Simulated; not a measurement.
# F2Sb2Be2, a composed functional: a self-consistent calculation at fixed positions

Program: an electronic-structure code (development build), plane waves with its own PAW datasets. The cell is a known structure type with other elements put in, then strained and with its atoms displaced. It was generated, and needn't be a real material.

## Input

Lengths are in Å, energies in eV and positions fractional. Keys for the starting density, mixing and convergence are left out.

```yaml
crystal:
  lattice:
    - [3.899763, 0.002772, -0.009148]
    - [0.002772, 3.912816, -0.010897]
    - [-0.015176, -0.018076, 6.612039]
  atoms:
    - { symbol: F, position: [0.014905, 0.528597, 0.774285] }
    - { symbol: F, position: [0.50373, 0.015143, 0.216626] }
    - { symbol: Sb, position: [0.997026, 0.530863, 0.364569] }
    - { symbol: Sb, position: [0.510713, 0.059251, 0.670215] }
    - { symbol: Be, position: [0.000519, 0.986737, 0.969711] }
    - { symbol: Be, position: [0.491286, 0.508704, 0.011708] }
kpoints:
  mp_grid: { grid: [5, 5, 3], shift: [0.5, 0.5, 0.5] }
magnetization:
  spin_polarized: false
scf:
  occupations: { method: fermi_dirac }
  lower_state_search: "off"
hamiltonian:
  pseudopotentials: { kind: paw }
  xc:
    exchange: { pbe: { weight: 1.0, kappa: 1.264, mu: 0.1798 } }
    correlation: lda
basis:
  ecutwfc: 420
```

## Result

- Free energy: -14839.2994 eV per cell, -2473.2166 eV per atom (its zero depends on the PAW datasets)
- Energy extrapolated to zero smearing: -14839.2314 eV per cell
- Valence electrons: 48
- k-points at the start of the run: 38
- Spin: not polarised

Electrons near each atom are the smooth valence density's integral over a sphere (radii in Å: F 0.96, Sb 1.40, Be 1.31). The spheres may overlap, only waves up to 11 Å⁻¹ are summed, and the values aren't ionic charges.

| Atom | Electrons |
|---|---|
| F 1 | 6.67 |
| F 2 | 6.64 |
| Sb 3 | 12.86 |
| Sb 4 | 12.96 |
| Be 5 | 1.26 |
| Be 6 | 1.22 |

Long-wave Fourier components of the smooth valence density, as its integral over the cell times exp(-iG·r), in electrons:

| h k l | d, Å | Re | Im |
|---|---|---|---|
| 0 0 1 | 6.612 | -9.68 | 1.89 |
| 0 1 0 | 3.913 | -0.39 | -1.21 |
| 1 0 0 | 3.900 | -0.05 | 0.45 |
| 0 1 -1 | 3.376 | -0.71 | -3.41 |
| 1 0 -1 | 3.366 | -2.27 | 3.68 |
| 0 1 1 | 3.359 | 5.15 | 4.54 |
| 1 0 1 | 3.352 | -1.82 | -4.67 |
| 0 0 2 | 3.306 | -15.9 | 0.96 |
| 1 1 0 | 2.764 | -25.3 | 7.05 |
| 1 -1 0 | 2.760 | -25.9 | -5.07 |
| 1 1 -1 | 2.557 | 9.49 | -1.83 |
| 1 -1 1 | 2.548 | 7.82 | 1.26 |
| 1 -1 -1 | 2.547 | 6.06 | 2.77 |
| 1 1 1 | 2.544 | 4.22 | -2.32 |

This state isn't known to be the ground state.
